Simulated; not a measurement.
# Mn4Tb2, r2SCAN: a self-consistent calculation at fixed positions

Program: an electronic-structure code (development build), plane waves with its own PAW datasets. The cell is strained, with displaced atoms. It was generated, and needn't be a real material.

## Input

Lengths are in Å, energies in eV and positions fractional. Keys for the starting density, mixing and convergence are left out.

```yaml
crystal:
  lattice:
    - [-0.00279, 3.843103, 3.820146]
    - [3.848573, 0.041562, 3.775794]
    - [3.857536, 3.807715, 0.032599]
  atoms:
    - { symbol: Mn, position: [0.633696, 0.643236, 0.616364] }
    - { symbol: Mn, position: [0.142126, 0.617057, 0.635292] }
    - { symbol: Mn, position: [0.632127, 0.632012, 0.125263] }
    - { symbol: Mn, position: [0.629555, 0.131589, 0.619046] }
    - { symbol: Tb, position: [0.008508, 0.008452, 0.009163] }
    - { symbol: Tb, position: [0.236084, 0.26354, 0.236359] }
kpoints:
  mp_grid: { grid: [4, 4, 4], shift: [0.5, 0.5, 0.5] }
magnetization:
  spin_polarized: false
scf:
  occupations: { method: cold, width: 0.0218 }
hamiltonian:
  pseudopotentials: { kind: paw }
  xc: r2scan
basis:
  ecutwfc: 500
```

## Result

- Free energy: -35513.5276 eV per cell, -5918.9213 eV per atom (its zero depends on the PAW datasets)
- Energy extrapolated to zero smearing: -35513.5276 eV per cell
- Valence electrons: 98
- k-points at the start of the run: 32
- Spin: not polarised

Electrons near each atom are the smooth valence density's integral over a sphere (radii in Å: Mn 1.40, Tb 1.40). The spheres may overlap, only waves up to 11 Å⁻¹ are summed, and the values aren't ionic charges.

| Atom | Electrons |
|---|---|
| Mn 1 | 14.38 |
| Mn 2 | 14.41 |
| Mn 3 | 14.41 |
| Mn 4 | 14.41 |
| Tb 5 | 16.85 |
| Tb 6 | 16.85 |

Long-wave Fourier components of the smooth valence density, as the integral over the cell of the density times exp(-iG·r), in electrons:

| h k l | d, Å | Re | Im |
|---|---|---|---|
| 1 0 0 | 4.435 | -1.63 | 2.54 |
| 1 1 1 | 4.431 | -5.68 | -4.33 |
| 0 0 1 | 4.380 | -2.05 | 1.99 |
| 0 1 0 | 4.366 | -3.67 | 2.86 |
| 0 1 1 | 3.854 | -0.39 | -1.52 |
| 1 0 1 | 3.804 | 2.81 | -4.03 |
| 1 1 0 | 3.781 | -1.62 | -1.30 |
| 1 1 2 | 2.710 | 20.7 | -0.76 |
| 2 1 1 | 2.709 | 21.0 | 1.52 |
| 1 -1 0 | 2.705 | 21.1 | 3.80 |
| 1 0 -1 | 2.703 | 21.1 | -0.79 |
| 1 2 1 | 2.695 | 21.0 | -1.32 |
| 0 1 -1 | 2.655 | 20.5 | -1.08 |
| 1 -1 -1 | 2.323 | 21.2 | 21.0 |

This state isn't known to be the ground state. Spin polarisation was switched off, and a magnetic state may lie much lower.
